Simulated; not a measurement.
# Ca2Nb2B2O10, a composed functional: a self-consistent calculation at fixed positions

Program: an electronic-structure code (development build), plane waves with its own PAW datasets. The cell is a known structure type with other elements put in, at an estimated volume. It was generated, and needn't be a real material.

## Input

Lengths are in Å, energies in eV and positions fractional. Keys for the starting density, mixing and convergence are left out.

```yaml
crystal:
  lattice:
    - [-6.97637652, 0.0, 0.0]
    - [-1.30685574, -4.3141295, 2.96990497]
    - [-1.30685574, 4.3141295, 2.96990497]
  atoms:
    - { symbol: Ca, position: [0.75, 0.8311, 0.1689] }
    - { symbol: Ca, position: [0.25, 0.1689, 0.8311] }
    - { symbol: Nb, position: [0.5, 0.5, 0.5] }
    - { symbol: Nb, position: [0.0, 0.5, 0.5] }
    - { symbol: B, position: [0.25, 0.8173, 0.1827] }
    - { symbol: B, position: [0.75, 0.1827, 0.8173] }
    - { symbol: O, position: [0.25, 0.4297, 0.5703] }
    - { symbol: O, position: [0.75, 0.5703, 0.4297] }
    - { symbol: O, position: [0.0887, 0.1199, 0.2515] }
    - { symbol: O, position: [0.4113, 0.7485, 0.8801] }
    - { symbol: O, position: [0.9113, 0.8801, 0.7485] }
    - { symbol: O, position: [0.5887, 0.2515, 0.1199] }
    - { symbol: O, position: [0.6171, 0.1866, 0.6082] }
    - { symbol: O, position: [0.8829, 0.3918, 0.8134] }
    - { symbol: O, position: [0.3829, 0.8134, 0.3918] }
    - { symbol: O, position: [0.1171, 0.6082, 0.1866] }
kpoints:
  mp_grid: { grid: [3, 4, 4], shift: [0.5, 0.0, 0.0] }
magnetization:
  spin_polarized: false
scf:
  occupations: { method: fermi_dirac }
  lower_state_search: "off"
hamiltonian:
  pseudopotentials: { kind: paw }
  xc:
    exchange: { pbe: { weight: 1.0, kappa: 1.212, mu: 0.2263 } }
    correlation: pbe
basis:
  ecutwfc: 420
```

## Result

- Free energy: -18788.8390 eV per cell, -1174.3024 eV per atom (its zero depends on the PAW datasets)
- Energy extrapolated to zero smearing: -18788.8390 eV per cell
- Valence electrons: 112
- k-points at the start of the run: 17
- Spin: not polarised

Electrons near each atom are the smooth valence density's integral over a sphere (radii in Å: Ca 1.40, Nb 1.40, B 1.15, O 0.95). The spheres may overlap, only waves up to 11 Å⁻¹ are summed, and the values aren't ionic charges.

| Atom | Electrons |
|---|---|
| Ca 1 | 8.57 |
| Ca 2 | 8.57 |
| Nb 3 | 12.56 |
| Nb 4 | 12.56 |
| B 5 | 3.43 |
| B 6 | 3.43 |
| O 7 | 5.97 |
| O 8 | 5.97 |
| O 9 | 5.78 |
| O 10 | 5.78 |
| O 11 | 5.78 |
| O 12 | 5.78 |
| O 13 | 5.79 |
| O 14 | 5.79 |
| O 15 | 5.79 |
| O 16 | 5.79 |

Long-wave Fourier components of the smooth valence density, as its integral over the cell times exp(-iG·r), in electrons:

| h k l | d, Å | Re | Im |
|---|---|---|---|
| 0 0 1 | 4.893 | -16.4 | 0.00 |
| 0 1 0 | 4.893 | -16.4 | 0.00 |
| 1 0 1 | 4.711 | 3.72 | 0.00 |
| 1 1 0 | 4.711 | -3.72 | 0.00 |
| 0 1 -1 | 4.314 | 10.4 | 0.00 |
| 1 1 -1 | 3.575 | 0.29 | 0.00 |
| 1 -1 1 | 3.575 | -0.29 | 0.00 |
| 1 0 -1 | 3.380 | 1.43 | 0.00 |
| 1 -1 0 | 3.380 | -1.43 | 0.00 |
| 2 0 1 | 3.204 | -26.8 | 0.00 |
| 2 1 0 | 3.204 | -26.8 | 0.00 |
| 2 0 0 | 3.193 | 0.52 | 0.00 |
| 0 1 1 | 2.970 | 27.9 | 0.00 |
| 2 1 1 | 2.811 | -8.41 | 0.00 |

This state isn't known to be the ground state.
